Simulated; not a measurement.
# Ho2Zn4, r2SCAN: a self-consistent calculation at fixed positions

Program: an electronic-structure code (development build), plane waves with its own PAW datasets. The cell is a known structure type with other elements put in, at an estimated volume. It was generated, and needn't be a real material.

## Input

Lengths are in Å, energies in eV and positions fractional. Keys for the starting density, mixing and convergence are left out.

```yaml
crystal:
  lattice:
    - [0.0, 4.074543, 4.074543]
    - [4.074543, 0.0, 4.074543]
    - [4.074543, 4.074543, 0.0]
  atoms:
    - { symbol: Ho, position: [0.0, 0.0, 0.0] }
    - { symbol: Ho, position: [0.25, 0.25, 0.25] }
    - { symbol: Zn, position: [0.625, 0.625, 0.625] }
    - { symbol: Zn, position: [0.125, 0.625, 0.625] }
    - { symbol: Zn, position: [0.625, 0.625, 0.125] }
    - { symbol: Zn, position: [0.625, 0.125, 0.625] }
kpoints:
  mp_grid: { grid: [4, 4, 4], shift: [0.0, 0.0, 0.0] }
magnetization:
  spin_polarized: false
scf:
  occupations: { method: fermi_dirac }
  lower_state_search: standard
hamiltonian:
  pseudopotentials: { kind: paw }
  xc: r2scan
basis:
  ecutwfc: 500
```

## Result

- Free energy: -35960.2460 eV per cell, -5993.3743 eV per atom (its zero depends on the PAW datasets)
- Energy extrapolated to zero smearing: -35959.8493 eV per cell
- Valence electrons: 90
- k-points at the start of the run: 36 (the crystal's symmetry wasn't imposed)
- Spin: not polarised

Electrons near each atom are the smooth valence density's integral over a sphere (radii in Å: Ho 1.40, Zn 1.40). The spheres may overlap, only waves up to 11 Å⁻¹ are summed, and the values aren't ionic charges.

| Atom | Electrons |
|---|---|
| Ho 1 | 18.85 |
| Ho 2 | 18.85 |
| Zn 3 | 11.05 |
| Zn 4 | 11.05 |
| Zn 5 | 11.05 |
| Zn 6 | 11.05 |

Long-wave Fourier components of the smooth valence density, as its integral over the cell times exp(-iG·r), in electrons:

| h k l | d, Å | Re | Im |
|---|---|---|---|
| 0 0 1 | 4.705 | 2.55 | -2.55 |
| 0 1 0 | 4.705 | 2.55 | -2.55 |
| 1 0 0 | 4.705 | 2.55 | -2.55 |
| 1 1 1 | 4.705 | 2.55 | 2.55 |
| 0 1 -1 | 2.881 | 26.2 | 0.00 |
| 1 0 -1 | 2.881 | 26.2 | 0.00 |
| 1 1 2 | 2.881 | 26.2 | 0.00 |
| 1 2 1 | 2.881 | 26.2 | 0.00 |
| 1 -1 0 | 2.881 | 26.2 | 0.00 |
| 2 1 1 | 2.881 | 26.2 | 0.00 |
| 0 1 2 | 2.457 | 22.2 | 22.2 |
| 0 2 1 | 2.457 | 22.2 | 22.2 |
| 1 0 2 | 2.457 | 22.2 | 22.2 |
| 1 1 -1 | 2.457 | 22.2 | -22.2 |

This state isn't known to be the ground state.
